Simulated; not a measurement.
# BaP2Zn2, PBE: a self-consistent calculation at fixed positions

Program: an electronic-structure code (development build), plane waves with its own PAW datasets. The cell matches entry 7221353 of the Crystallography Open Database, at 1.013 times its volume per atom.

## Input

Lengths are in Å, energies in eV and positions fractional. Keys for the starting density, mixing and convergence are left out.

```yaml
crystal:
  lattice:
    - [0.0, 4.036014, 0.0]
    - [4.036014, 0.0, 0.0]
    - [2.018007, 2.018007, -6.642]
  atoms:
    - { symbol: Ba, position: [0.0, 0.0, 0.0] }
    - { symbol: P, position: [0.3607, 0.3607, 0.2786] }
    - { symbol: P, position: [0.6393, 0.6393, 0.7214] }
    - { symbol: Zn, position: [0.75, 0.25, 0.5] }
    - { symbol: Zn, position: [0.25, 0.75, 0.5] }
kpoints:
  mp_grid: { grid: [5, 5, 3], shift: [0.0, 0.0, 0.5] }
magnetization:
  spin_polarized: false
scf:
  occupations: { method: cold, width: 0.0344 }
  lower_state_search: "off"
hamiltonian:
  pseudopotentials: { kind: paw }
  xc: pbe
basis:
  ecutwfc: 420
```

## Result

- Free energy: -14102.3433 eV per cell, -2820.4687 eV per atom (its zero depends on the PAW datasets)
- Energy extrapolated to zero smearing: -14102.3433 eV per cell
- Valence electrons: 44
- k-points at the start of the run: 24
- Spin: not polarised

Electrons near each atom are the smooth valence density's integral over a sphere (radii in Å: Ba 1.40, P 1.39, Zn 1.40). The spheres may overlap, only waves up to 11 Å⁻¹ are summed, and the values aren't ionic charges.

| Atom | Electrons |
|---|---|
| Ba 1 | 7.32 |
| P 2 | 4.58 |
| P 3 | 4.58 |
| Zn 4 | 11.32 |
| Zn 5 | 11.32 |

Long-wave Fourier components of the smooth valence density, as its integral over the cell times exp(-iG·r), in electrons:

| h k l | d, Å | Re | Im |
|---|---|---|---|
| 0 0 1 | 6.642 | -15.7 | 0.00 |
| 0 1 0 | 3.862 | 1.31 | 0.00 |
| 0 1 1 | 3.862 | 1.31 | 0.00 |
| 1 0 0 | 3.862 | 1.31 | 0.00 |
| 1 0 1 | 3.862 | 1.31 | 0.00 |
| 0 0 2 | 3.321 | 17.5 | 0.00 |
| 0 1 2 | 2.983 | 6.48 | 0.00 |
| 0 1 -1 | 2.983 | 6.48 | 0.00 |
| 1 0 2 | 2.983 | 6.48 | 0.00 |
| 1 0 -1 | 2.983 | 6.48 | 0.00 |
| 1 1 1 | 2.854 | -10.0 | 0.00 |
| 1 -1 0 | 2.854 | -10.0 | 0.00 |
| 1 1 0 | 2.622 | 17.7 | 0.00 |
| 1 1 2 | 2.622 | 17.7 | 0.00 |

This state isn't known to be the ground state.
